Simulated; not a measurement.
# Ba2CoMoO6, LDA: a self-consistent calculation at fixed positions

Program: an electronic-structure code (development build), plane waves with its own PAW datasets. The cell is a known structure type with other elements put in, at an estimated volume. It was generated, and needn't be a real material.

## Input

Lengths are in Å, energies in eV and positions fractional. Keys for the starting density, mixing and convergence are left out.

```yaml
crystal:
  lattice:
    - [0.0, 4.007812, 4.007812]
    - [4.007812, 0.0, 4.007812]
    - [4.007812, 4.007812, 0.0]
  atoms:
    - { symbol: Ba, position: [0.25, 0.25, 0.25] }
    - { symbol: Ba, position: [0.75, 0.75, 0.75] }
    - { symbol: Co, position: [0.0, 0.0, 0.0] }
    - { symbol: Mo, position: [0.5, 0.5, 0.5] }
    - { symbol: O, position: [0.7395, 0.2605, 0.2605] }
    - { symbol: O, position: [0.2605, 0.7395, 0.2605] }
    - { symbol: O, position: [0.2605, 0.7395, 0.7395] }
    - { symbol: O, position: [0.7395, 0.2605, 0.7395] }
    - { symbol: O, position: [0.2605, 0.2605, 0.7395] }
    - { symbol: O, position: [0.7395, 0.7395, 0.2605] }
kpoints:
  mp_grid: { grid: [4, 4, 4], shift: [0.0, 0.0, 0.0] }
magnetization:
  spin_polarized: false
scf:
  occupations: { method: fermi_dirac }
  lower_state_search: "off"
hamiltonian:
  pseudopotentials: { kind: paw }
  xc: lda
basis:
  ecutwfc: 420
```

## Result

- Free energy: -24803.9764 eV per cell, -2480.3976 eV per atom (its zero depends on the PAW datasets)
- Energy extrapolated to zero smearing: -24803.9062 eV per cell
- Valence electrons: 87
- k-points at the start of the run: 8
- Spin: not polarised

Electrons near each atom are the smooth valence density's integral over a sphere (radii in Å: Ba 1.40, Co 1.39, Mo 1.40, O 0.95). The spheres may overlap, only waves up to 11 Å⁻¹ are summed, and the values aren't ionic charges.

| Atom | Electrons |
|---|---|
| Ba 1 | 7.39 |
| Ba 2 | 7.39 |
| Co 3 | 16.68 |
| Mo 4 | 13.81 |
| O 5 | 5.68 |
| O 6 | 5.68 |
| O 7 | 5.68 |
| O 8 | 5.68 |
| O 9 | 5.68 |
| O 10 | 5.68 |

Long-wave Fourier components of the smooth valence density, as its integral over the cell times exp(-iG·r), in electrons:

| h k l | d, Å | Re | Im |
|---|---|---|---|
| 0 0 1 | 4.628 | 2.17 | 0.00 |
| 0 1 0 | 4.628 | 2.17 | 0.00 |
| 1 0 0 | 4.628 | 2.17 | 0.00 |
| 1 1 1 | 4.628 | 2.17 | 0.00 |
| 0 1 1 | 4.008 | 23.4 | 0.00 |
| 1 0 1 | 4.008 | 23.4 | 0.00 |
| 1 1 0 | 4.008 | 23.4 | 0.00 |
| 0 1 -1 | 2.834 | 16.8 | 0.00 |
| 1 0 -1 | 2.834 | 16.8 | 0.00 |
| 1 1 2 | 2.834 | 16.8 | 0.00 |
| 1 2 1 | 2.834 | 16.8 | 0.00 |
| 1 -1 0 | 2.834 | 16.8 | 0.00 |
| 2 1 1 | 2.834 | 16.8 | 0.00 |
| 1 2 2 | 2.417 | 5.73 | 0.00 |

This state isn't known to be the ground state.
